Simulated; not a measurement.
# WP, PBE: a self-consistent calculation at fixed positions

Program: an electronic-structure code (development build), plane waves with its own PAW datasets. The cell is a known structure type with other elements put in, then strained and with its atoms displaced. It was generated, and needn't be a real material.

## Input

Lengths are in Å, energies in eV and positions fractional. Keys for the starting density, mixing and convergence are left out.

```yaml
crystal:
  lattice:
    - [3.258969, 0.066237, -0.079309]
    - [-1.572121, 2.754652, 0.044082]
    - [-0.077359, 0.004987, 3.045658]
  atoms:
    - { symbol: W, position: [0.018783, 0.994381, 0.011838] }
    - { symbol: P, position: [0.679689, 0.292417, 0.504627] }
kpoints:
  mp_grid: { grid: [6, 6, 6], shift: [0.0, 0.0, 0.5] }
magnetization:
  spin_polarized: false
scf:
  occupations: { method: fermi_dirac }
  lower_state_search: "off"
hamiltonian:
  pseudopotentials: { kind: paw }
  xc: pbe
basis:
  ecutwfc: 420
```

## Result

- Free energy: -11140.9894 eV per cell, -5570.4947 eV per atom (its zero depends on the PAW datasets)
- Energy extrapolated to zero smearing: -11140.9720 eV per cell
- Valence electrons: 19
- k-points at the start of the run: 108
- Spin: not polarised

Electrons near each atom are the smooth valence density's integral over a sphere (radii in Å: W 1.40, P 1.39). The spheres may overlap, only waves up to 11 Å⁻¹ are summed, and the values aren't ionic charges.

| Atom | Electrons |
|---|---|
| W 1 | 12.95 |
| P 2 | 5.58 |

Long-wave Fourier components of the smooth valence density, as its integral over the cell times exp(-iG·r), in electrons:

| h k l | d, Å | Re | Im |
|---|---|---|---|
| 0 0 1 | 3.043 | 5.63 | -0.51 |
| 1 0 0 | 2.861 | 6.22 | 0.64 |
| 0 1 0 | 2.786 | 6.33 | -1.22 |
| 1 -1 0 | 2.761 | 5.44 | -1.93 |
| 1 0 -1 | 2.129 | 4.65 | -0.68 |
| 1 -1 -1 | 2.092 | 4.61 | 0.00 |
| 0 1 1 | 2.060 | 4.24 | 0.26 |
| 0 1 -1 | 2.050 | 4.15 | 0.86 |
| 1 0 1 | 2.043 | 4.11 | -1.13 |
| 1 -1 1 | 2.001 | 4.00 | -0.67 |
| 1 1 0 | 1.642 | 2.35 | -0.21 |
| 2 -1 0 | 1.627 | 2.12 | -0.60 |
| 1 -2 0 | 1.585 | 2.01 | -0.36 |
| 0 0 2 | 1.521 | 1.60 | -0.26 |

This state isn't known to be the ground state.
